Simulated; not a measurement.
# Br4Cu4Se4Hg4, r2SCAN: a self-consistent calculation at fixed positions

Program: an electronic-structure code (development build), plane waves with its own PAW datasets. The cell matches entry 1534975 of the Crystallography Open Database, at 0.981 times its volume per atom.

## Input

Lengths are in Å, energies in eV and positions fractional. Keys for the starting density, mixing and convergence are left out.

```yaml
crystal:
  lattice:
    - [10.135852, 0.0, 0.0]
    - [0.0, 4.284462, 0.0]
    - [0.0, 0.0, 9.196887]
  atoms:
    - { symbol: Br, position: [0.25, 0.0, 0.4623] }
    - { symbol: Br, position: [0.75, 0.0, 0.5377] }
    - { symbol: Cu, position: [0.0925, 0.0, 0.2163] }
    - { symbol: Cu, position: [0.4075, 0.0, 0.2163] }
    - { symbol: Cu, position: [0.5925, 0.0, 0.7837] }
    - { symbol: Cu, position: [0.9075, 0.0, 0.7837] }
    - { symbol: Br, position: [0.25, 0.0, 0.0188] }
    - { symbol: Br, position: [0.75, 0.0, 0.9812] }
    - { symbol: Se, position: [0.0078, 0.5, 0.7659] }
    - { symbol: Se, position: [0.4922, 0.5, 0.7659] }
    - { symbol: Se, position: [0.5078, 0.5, 0.2341] }
    - { symbol: Se, position: [0.9922, 0.5, 0.2341] }
    - { symbol: Hg, position: [0.25, 0.5, 0.78217] }
    - { symbol: Hg, position: [0.75, 0.5, 0.21783] }
    - { symbol: Hg, position: [0.0, 0.5, 0.5] }
    - { symbol: Hg, position: [0.5, 0.5, 0.5] }
kpoints:
  mp_grid: { grid: [2, 4, 2], shift: [0.0, 0.0, 0.5] }
magnetization:
  spin_polarized: false
scf:
  occupations: { method: fermi_dirac }
  lower_state_search: "off"
hamiltonian:
  pseudopotentials: { kind: paw }
  xc: r2scan
basis:
  ecutwfc: 500
```

## Result

- Free energy: -114925.6274 eV per cell, -7182.8517 eV per atom (its zero depends on the PAW datasets)
- Energy extrapolated to zero smearing: -114925.6271 eV per cell
- Valence electrons: 248
- k-points at the start of the run: 6
- Spin: not polarised

Electrons near each atom are the smooth valence density's integral over a sphere (radii in Å: Br 1.40, Cu 1.40, Se 1.40, Hg 1.40). The spheres may overlap, only waves up to 11 Å⁻¹ are summed, and the values aren't ionic charges.

| Atom | Electrons |
|---|---|
| Br 1 | 6.07 |
| Br 2 | 6.07 |
| Cu 3 | 18.52 |
| Cu 4 | 18.52 |
| Cu 5 | 18.52 |
| Cu 6 | 18.52 |
| Br 7 | 6.18 |
| Br 8 | 6.18 |
| Se 9 | 15.26 |
| Se 10 | 15.26 |
| Se 11 | 15.26 |
| Se 12 | 15.26 |
| Hg 13 | 18.64 |
| Hg 14 | 18.64 |
| Hg 15 | 18.62 |
| Hg 16 | 18.62 |

Long-wave Fourier components of the smooth valence density, as its integral over the cell times exp(-iG·r), in electrons:

| h k l | d, Å | Re | Im |
|---|---|---|---|
| 0 0 1 | 9.197 | -8.36 | 0.00 |
| 1 0 1 | 6.811 | -4.50 | 0.00 |
| 1 0 -1 | 6.811 | 4.50 | 0.00 |
| 2 0 0 | 5.068 | 61.2 | 0.00 |
| 0 0 2 | 4.598 | -92.7 | 0.00 |
| 2 0 1 | 4.439 | -27.3 | 0.00 |
| 2 0 -1 | 4.439 | -27.3 | 0.00 |
| 0 1 0 | 4.285 | -30.0 | 0.00 |
| 1 0 2 | 4.188 | -0.23 | 0.00 |
| 1 0 -2 | 4.188 | 0.23 | 0.00 |
| 0 1 1 | 3.884 | 32.4 | 0.00 |
| 0 1 -1 | 3.884 | 32.4 | 0.00 |
| 1 1 1 | 3.627 | -66.6 | 0.00 |
| 1 1 -1 | 3.627 | 66.6 | 0.00 |

This state isn't known to be the ground state.
